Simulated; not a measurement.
# Se4In2Ag2, PBE: a self-consistent calculation at fixed positions

Program: an electronic-structure code (development build), plane waves with its own PAW datasets. The cell is a crystal's, with a point defect. It was generated, and needn't be a real material.

## Input

Lengths are in Å, energies in eV and positions fractional. Keys for the starting density, mixing and convergence are left out.

```yaml
crystal:
  lattice:
    - [0.010011, 6.118623, -0.001048]
    - [6.121798, 0.010011, 0.0045]
    - [3.061593, 3.065322, -5.876286]
  atoms:
    - { symbol: Se, position: [0.520252, 0.511722, 0.00904] }
    - { symbol: In, position: [0.261486, 0.782406, 0.468939] }
    - { symbol: Ag, position: [0.992216, 0.013241, 0.012182] }
    - { symbol: Ag, position: [0.757732, 0.214646, 0.503139] }
    - { symbol: Se, position: [0.369478, 0.350076, 0.734803] }
    - { symbol: Se, position: [0.628557, 0.115745, 0.296588] }
    - { symbol: Se, position: [0.844768, 0.849548, 0.743278] }
    - { symbol: In, position: [0.103569, 0.619882, 0.262592] }
kpoints:
  mp_grid: { grid: [4, 4, 3], shift: [0.5, 0.5, 0.0] }
magnetization:
  spin_polarized: false
scf:
  occupations: { method: fermi_dirac }
  lower_state_search: "off"
hamiltonian:
  pseudopotentials: { kind: paw }
  xc: pbe
basis:
  ecutwfc: 420
```

## Result

- Free energy: -48251.5296 eV per cell, -6031.4412 eV per atom (its zero depends on the PAW datasets)
- Energy extrapolated to zero smearing: -48251.4567 eV per cell
- Valence electrons: 128
- k-points at the start of the run: 24
- Spin: not polarised

Electrons near each atom are the smooth valence density's integral over a sphere (radii in Å: Se 1.40, In 1.40, Ag 1.40). The spheres may overlap, only waves up to 11 Å⁻¹ are summed, and the values aren't ionic charges.

| Atom | Electrons |
|---|---|
| Se 1 | 14.91 |
| In 2 | 11.55 |
| Ag 3 | 18.06 |
| Ag 4 | 18.37 |
| Se 5 | 14.92 |
| Se 6 | 15.24 |
| Se 7 | 15.13 |
| In 8 | 11.56 |

Long-wave Fourier components of the smooth valence density, as its integral over the cell times exp(-iG·r), in electrons:

| h k l | d, Å | Re | Im |
|---|---|---|---|
| 0 0 1 | 5.878 | -3.53 | -0.04 |
| 0 1 0 | 5.433 | 10.9 | -8.09 |
| 1 0 1 | 5.428 | 5.04 | -6.70 |
| 1 0 0 | 5.427 | -0.18 | 13.5 |
| 0 1 1 | 5.426 | -4.44 | 5.14 |
| 1 1 1 | 4.335 | 0.72 | -17.8 |
| 1 -1 0 | 4.321 | 7.21 | 3.02 |
| 1 1 0 | 3.490 | 39.1 | 40.3 |
| 1 1 2 | 3.487 | 50.2 | -43.6 |
| 1 -1 1 | 3.483 | 50.5 | 41.4 |
| 1 -1 -1 | 3.479 | 48.5 | -44.4 |
| 0 1 -1 | 3.303 | -4.27 | 10.2 |
| 1 0 2 | 3.300 | 2.91 | 1.31 |
| 1 0 -1 | 3.299 | 3.97 | -4.49 |

This state isn't known to be the ground state.
